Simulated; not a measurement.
# ZrBr, a composed functional: a self-consistent calculation at fixed positions

Program: an electronic-structure code (development build), plane waves with its own PAW datasets. The cell is a known structure type with other elements put in, then strained and with its atoms displaced. It was generated, and needn't be a real material.

## Input

Lengths are in Å, energies in eV and positions fractional. Keys for the starting density, mixing and convergence are left out.

```yaml
crystal:
  lattice:
    - [0.040223, 2.917004, 2.855546]
    - [2.90989, 0.017994, 2.877775]
    - [2.92008, 2.949423, 0.007804]
  atoms:
    - { symbol: Zr, position: [0.012847, 0.987767, 0.008754] }
    - { symbol: Br, position: [0.461591, 0.515092, 0.511459] }
kpoints:
  mp_grid: { grid: [3, 3, 3], shift: [0, 0, 0] }
magnetization:
  spin_polarized: false
scf:
  occupations: { method: fermi_dirac, width: 0.0919 }
hamiltonian:
  pseudopotentials: { kind: paw }
  xc:
    exchange: pbe
    correlation: pbe
    exx: { coeff: 0.343, omega: 0.154 }
basis:
  ecutwfc: 420
```

## Result

The hybrid ran on the mesh above. Its free energy and density were then corrected to a 5×5×5 mesh, by adding the change that a PBE run showed between the two meshes.

- Free energy: -6971.9679 eV per cell, -3485.9840 eV per atom (its zero depends on the PAW datasets)
- Valence electrons: 19
- k-points at the start of the run: 14
- Spin: not polarised

Electrons near each atom are the smooth valence density's integral over a sphere (radii in Å: Zr 1.40, Br 1.40). The spheres may overlap, only waves up to 11 Å⁻¹ are summed, and the values aren't ionic charges.

| Atom | Electrons |
|---|---|
| Zr 1 | 9.89 |
| Br 2 | 6.24 |

Long-wave Fourier components of the smooth valence density, as its integral over the cell times exp(-iG·r), in electrons:

| h k l | d, Å | Re | Im |
|---|---|---|---|
| 1 1 1 | 3.366 | 3.26 | -0.67 |
| 0 0 1 | 3.354 | 3.24 | -0.12 |
| 0 1 0 | 3.339 | 3.25 | 0.86 |
| 1 0 0 | 3.305 | 3.33 | -1.38 |
| 1 0 1 | 2.924 | 8.19 | -0.34 |
| 0 1 1 | 2.894 | 8.09 | -0.29 |
| 1 1 0 | 2.863 | 7.95 | 0.33 |
| 1 1 2 | 2.075 | 4.27 | -0.38 |
| 0 1 -1 | 2.051 | 4.18 | 0.42 |
| 1 2 1 | 2.046 | 4.18 | 0.04 |
| 2 1 1 | 2.040 | 4.15 | -0.19 |
| 1 -1 0 | 2.039 | 4.21 | -0.25 |
| 1 0 -1 | 2.025 | 4.09 | 0.18 |
| 1 0 2 | 1.767 | 2.04 | -0.40 |

This state isn't known to be the ground state.
